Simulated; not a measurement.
# Si4La4, PBE: a self-consistent calculation at fixed positions

Program: an electronic-structure code (development build), plane waves with its own PAW datasets. The cell is a known structure type with other elements put in, then strained and with its atoms displaced. It was generated, and needn't be a real material.

## Input

Lengths are in Å, energies in eV and positions fractional. Keys for the starting density, mixing and convergence are left out.

```yaml
crystal:
  lattice:
    - [4.376538, -0.00689, 0.014586]
    - [2.198671, -6.684116, -0.031288]
    - [-0.02158, -0.037807, -6.526207]
  atoms:
    - { symbol: Si, position: [0.371192, 0.210025, 0.490991] }
    - { symbol: Si, position: [0.595595, 0.808891, 0.922002] }
    - { symbol: Si, position: [0.577069, 0.793655, 0.546946] }
    - { symbol: Si, position: [0.402037, 0.181314, 0.0328] }
    - { symbol: La, position: [0.023393, 0.925411, 0.26495] }
    - { symbol: La, position: [0.943799, 0.095514, 0.743572] }
    - { symbol: La, position: [0.254633, 0.541158, 0.75344] }
    - { symbol: La, position: [0.814978, 0.467653, 0.23394] }
kpoints:
  mp_grid: { grid: [4, 3, 3], shift: [0.0, 0.5, 0.5] }
magnetization:
  spin_polarized: false
scf:
  occupations: { method: fermi_dirac, width: 0.0246 }
  lower_state_search: "off"
hamiltonian:
  pseudopotentials: { kind: paw }
  xc: pbe
basis:
  ecutwfc: 420
```

## Result

- Free energy: -27548.0478 eV per cell, -3443.5060 eV per atom (its zero depends on the PAW datasets)
- Energy extrapolated to zero smearing: -27548.0417 eV per cell
- Valence electrons: 60
- k-points at the start of the run: 19
- Spin: not polarised

Electrons near each atom are the smooth valence density's integral over a sphere (radii in Å: Si 1.40, La 1.40). The spheres may overlap, only waves up to 11 Å⁻¹ are summed, and the values aren't ionic charges.

| Atom | Electrons |
|---|---|
| Si 1 | 3.37 |
| Si 2 | 3.42 |
| Si 3 | 3.42 |
| Si 4 | 3.35 |
| La 5 | 8.33 |
| La 6 | 8.43 |
| La 7 | 8.36 |
| La 8 | 8.27 |

Long-wave Fourier components of the smooth valence density, as its integral over the cell times exp(-iG·r), in electrons:

| h k l | d, Å | Re | Im |
|---|---|---|---|
| 0 1 0 | 6.680 | 2.13 | -0.48 |
| 0 0 1 | 6.526 | -0.42 | 1.69 |
| 0 1 1 | 4.695 | 0.44 | -0.32 |
| 0 1 -1 | 4.641 | -2.60 | -0.26 |
| 1 1 0 | 4.163 | 5.60 | -0.32 |
| 1 0 0 | 4.155 | 7.53 | 0.10 |
| 1 0 -1 | 3.521 | -6.91 | 3.82 |
| 1 1 -1 | 3.514 | 5.33 | -2.20 |
| 1 1 1 | 3.505 | -6.91 | 1.84 |
| 1 0 1 | 3.489 | 5.93 | -2.34 |
| 0 2 0 | 3.340 | 8.24 | -1.20 |
| 0 0 2 | 3.263 | -13.4 | -0.25 |
| 1 2 0 | 3.127 | 5.11 | 0.65 |
| 1 -1 0 | 3.117 | 4.10 | 1.92 |

This state isn't known to be the ground state.
